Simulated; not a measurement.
# F6VHf, r2SCAN: a self-consistent calculation at fixed positions

Program: an electronic-structure code (development build), plane waves with its own PAW datasets. The cell is strained, with displaced atoms. It was generated, and needn't be a real material.

## Input

Lengths are in Å, energies in eV and positions fractional. Keys for the starting density, mixing and convergence are left out.

```yaml
crystal:
  lattice:
    - [-0.0009, 3.937424, 3.941533]
    - [3.936392, -0.001418, 3.942051]
    - [3.93342, 3.934971, 0.001554]
  atoms:
    - { symbol: F, position: [0.257205, 0.250989, 0.753293] }
    - { symbol: F, position: [0.744298, 0.7617, 0.221847] }
    - { symbol: F, position: [0.776818, 0.219604, 0.239474] }
    - { symbol: F, position: [0.239837, 0.736434, 0.789859] }
    - { symbol: F, position: [0.237982, 0.750784, 0.251878] }
    - { symbol: F, position: [0.757067, 0.257711, 0.742999] }
    - { symbol: V, position: [0.48871, 0.517774, 0.504084] }
    - { symbol: Hf, position: [0.003962, 0.993142, 0.003584] }
kpoints:
  mp_grid: { grid: [4, 4, 4], shift: [0.0, 0.0, 0.5] }
magnetization:
  spin_polarized: false
scf:
  occupations: { method: fermi_dirac, width: 0.0926 }
  lower_state_search: "off"
hamiltonian:
  pseudopotentials: { kind: paw }
  xc: r2scan
basis:
  ecutwfc: 500
```

## Result

- Free energy: -23517.0746 eV per cell, -2939.6343 eV per atom (its zero depends on the PAW datasets)
- Energy extrapolated to zero smearing: -23516.9185 eV per cell
- Valence electrons: 81
- k-points at the start of the run: 32
- Spin: not polarised

Electrons near each atom are the smooth valence density's integral over a sphere (radii in Å: F 0.96, V 1.40, Hf 1.40). The spheres may overlap, only waves up to 11 Å⁻¹ are summed, and the values aren't ionic charges.

| Atom | Electrons |
|---|---|
| F 1 | 6.81 |
| F 2 | 6.83 |
| F 3 | 6.88 |
| F 4 | 6.88 |
| F 5 | 6.85 |
| F 6 | 6.81 |
| V 7 | 12.54 |
| Hf 8 | 25.30 |

Long-wave Fourier components of the smooth valence density, as its integral over the cell times exp(-iG·r), in electrons:

| h k l | d, Å | Re | Im |
|---|---|---|---|
| 0 1 0 | 4.549 | 11.6 | 2.09 |
| 1 0 0 | 4.548 | 12.5 | -1.30 |
| 1 1 1 | 4.547 | 11.3 | 0.55 |
| 0 0 1 | 4.544 | 13.7 | -0.28 |
| 1 1 0 | 3.941 | 41.8 | 1.44 |
| 1 0 1 | 3.937 | 41.6 | -1.77 |
| 0 1 1 | 3.935 | 42.0 | -1.14 |
| 2 1 1 | 2.786 | 14.0 | -1.59 |
| 1 2 1 | 2.785 | 13.9 | -2.32 |
| 0 1 -1 | 2.785 | 13.7 | 4.49 |
| 1 -1 0 | 2.785 | 14.0 | 2.23 |
| 1 0 -1 | 2.784 | 14.3 | 1.20 |
| 1 1 2 | 2.782 | 13.9 | 0.75 |
| 1 2 0 | 2.376 | 6.40 | 2.04 |

This state isn't known to be the ground state.
